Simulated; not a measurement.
# Ge3Yb3Ag3, a composed functional: a self-consistent calculation at fixed positions

Program: an electronic-structure code (development build), plane waves with its own PAW datasets. The cell is strained, with displaced atoms. It was generated, and needn't be a real material.

## Input

Lengths are in Å, energies in eV and positions fractional. Keys for the starting density, mixing and convergence are left out.

```yaml
crystal:
  lattice:
    - [7.015318, -0.001774, 0.001122]
    - [-3.509195, 6.070924, -0.003922]
    - [0.000659, -0.002277, 4.112677]
  atoms:
    - { symbol: Ge, position: [0.002011, 0.995581, 0.012907] }
    - { symbol: Yb, position: [0.584079, 0.006597, 0.014867] }
    - { symbol: Yb, position: [0.411716, 0.410991, 0.004138] }
    - { symbol: Yb, position: [0.009014, 0.588752, 0.995603] }
    - { symbol: Ge, position: [0.340556, 0.666128, 0.494876] }
    - { symbol: Ge, position: [0.663692, 0.334767, 0.508224] }
    - { symbol: Ag, position: [0.246656, 0.002279, 0.50371] }
    - { symbol: Ag, position: [0.740545, 0.743059, 0.487458] }
    - { symbol: Ag, position: [0.998706, 0.248058, 0.487382] }
kpoints:
  mp_grid: { grid: [3, 3, 5], shift: [0.0, 0.0, 0.5] }
magnetization:
  spin_polarized: false
scf:
  occupations: { method: fermi_dirac }
  lower_state_search: "off"
hamiltonian:
  pseudopotentials: { kind: paw }
  xc: { exchange: { rpw86: 0.71, rpbe: 0.29 }, correlation: pbe }
basis:
  ecutwfc: 420
```

## Result

- Free energy: -77380.1039 eV per cell, -8597.7893 eV per atom (its zero depends on the PAW datasets)
- Energy extrapolated to zero smearing: -77379.8861 eV per cell
- Valence electrons: 171
- k-points at the start of the run: 23
- Spin: not polarised

Electrons near each atom are the smooth valence density's integral over a sphere (radii in Å: Ge 1.40, Yb 1.40, Ag 1.40). The spheres may overlap, only waves up to 11 Å⁻¹ are summed, and the values aren't ionic charges.

| Atom | Electrons |
|---|---|
| Ge 1 | 13.07 |
| Yb 2 | 22.09 |
| Yb 3 | 22.10 |
| Yb 4 | 22.09 |
| Ge 5 | 13.14 |
| Ge 6 | 13.13 |
| Ag 7 | 18.27 |
| Ag 8 | 18.27 |
| Ag 9 | 18.24 |

Long-wave Fourier components of the smooth valence density, as its integral over the cell times exp(-iG·r), in electrons:

| h k l | d, Å | Re | Im |
|---|---|---|---|
| 1 -1 0 | 6.075 | 2.17 | -0.47 |
| 1 0 0 | 6.073 | 0.29 | -1.57 |
| 0 1 0 | 6.070 | 1.36 | -0.79 |
| 0 0 1 | 4.113 | 0.81 | -4.50 |
| 2 -1 0 | 3.508 | -5.29 | -6.14 |
| 1 -2 0 | 3.506 | -4.42 | 4.24 |
| 1 1 0 | 3.505 | -3.52 | 6.41 |
| 1 -1 1 | 3.407 | -4.30 | -2.50 |
| 0 1 -1 | 3.406 | -4.96 | 1.98 |
| 1 0 -1 | 3.406 | -5.62 | -2.10 |
| 1 0 1 | 3.405 | -3.08 | -1.40 |
| 1 -1 -1 | 3.404 | -10.6 | 0.40 |
| 0 1 1 | 3.403 | -4.55 | -2.54 |
| 2 -2 0 | 3.038 | 20.6 | -0.85 |

This state isn't known to be the ground state.
